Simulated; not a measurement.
# Ir6As6Ca3, a composed functional: a self-consistent calculation at fixed positions

Program: an electronic-structure code (development build), plane waves with its own PAW datasets. The cell is a known structure type with other elements put in, at an estimated volume. It was generated, and needn't be a real material.

## Input

Lengths are in Å, energies in eV and positions fractional. Keys for the starting density, mixing and convergence are left out.

```yaml
crystal:
  lattice:
    - [6.8784965, 0.0, 0.0]
    - [-3.43924825, 5.95695511, 0.0]
    - [0.0, 0.0, 7.3165983]
  atoms:
    - { symbol: Ir, position: [0.135, 0.0, 0.1667] }
    - { symbol: Ir, position: [0.0, 0.135, 0.83337] }
    - { symbol: Ir, position: [0.865, 0.865, 0.50003] }
    - { symbol: Ir, position: [0.5198, 0.0, 0.6667] }
    - { symbol: Ir, position: [0.0, 0.5198, 0.33337] }
    - { symbol: Ir, position: [0.4802, 0.4802, 3.0e-05] }
    - { symbol: As, position: [0.2279, 0.8875, 0.4581] }
    - { symbol: As, position: [0.1125, 0.3404, 0.12477] }
    - { symbol: As, position: [0.6596, 0.7721, 0.79143] }
    - { symbol: As, position: [0.8875, 0.2279, 0.5419] }
    - { symbol: As, position: [0.3404, 0.1125, 0.87523] }
    - { symbol: As, position: [0.7721, 0.6596, 0.20857] }
    - { symbol: Ca, position: [0.6034, 0.0, 0.1667] }
    - { symbol: Ca, position: [0.0, 0.6034, 0.83337] }
    - { symbol: Ca, position: [0.3966, 0.3966, 0.50003] }
kpoints:
  mp_grid: { grid: [3, 3, 3], shift: [0.0, 0.0, 0.5] }
magnetization:
  spin_polarized: false
scf:
  occupations: { method: fermi_dirac }
  lower_state_search: "off"
hamiltonian:
  pseudopotentials: { kind: paw }
  xc: { exchange: { rpbe: 0.5, b88: 0.5 }, correlation: pbe }
basis:
  ecutwfc: 420
```

## Result

- Free energy: -106429.5696 eV per cell, -7095.3046 eV per atom (its zero depends on the PAW datasets)
- Energy extrapolated to zero smearing: -106429.5316 eV per cell
- Valence electrons: 222
- k-points at the start of the run: 8
- Spin: not polarised

Electrons near each atom are the smooth valence density's integral over a sphere (radii in Å: Ir 1.40, As 1.40, Ca 1.40). The spheres may overlap, only waves up to 11 Å⁻¹ are summed, and the values aren't ionic charges.

| Atom | Electrons |
|---|---|
| Ir 1 | 16.15 |
| Ir 2 | 16.15 |
| Ir 3 | 16.15 |
| Ir 4 | 16.28 |
| Ir 5 | 16.28 |
| Ir 6 | 16.28 |
| As 7 | 14.66 |
| As 8 | 14.66 |
| As 9 | 14.66 |
| As 10 | 14.66 |
| As 11 | 14.66 |
| As 12 | 14.65 |
| Ca 13 | 8.39 |
| Ca 14 | 8.39 |
| Ca 15 | 8.39 |

Long-wave Fourier components of the smooth valence density, as its integral over the cell times exp(-iG·r), in electrons:

| h k l | d, Å | Re | Im |
|---|---|---|---|
| 0 1 0 | 5.957 | 24.4 | 0.00 |
| 1 0 0 | 5.957 | 24.4 | 0.00 |
| 1 -1 0 | 5.957 | 24.4 | 0.00 |
| 0 1 1 | 4.620 | -6.45 | 11.2 |
| 0 1 -1 | 4.620 | -22.6 | -39.2 |
| 1 0 1 | 4.620 | -22.6 | -39.2 |
| 1 0 -1 | 4.620 | -6.45 | 11.2 |
| 1 -1 1 | 4.620 | 12.9 | 0.00 |
| 1 -1 -1 | 4.620 | 45.3 | 0.00 |
| 1 1 0 | 3.439 | -30.4 | -16.7 |
| 1 -2 0 | 3.439 | -30.4 | -16.7 |
| 2 -1 0 | 3.439 | -30.4 | 16.7 |
| 0 1 2 | 3.117 | -14.2 | -24.6 |
| 0 1 -2 | 3.117 | 2.88 | -5.02 |

This state isn't known to be the ground state.
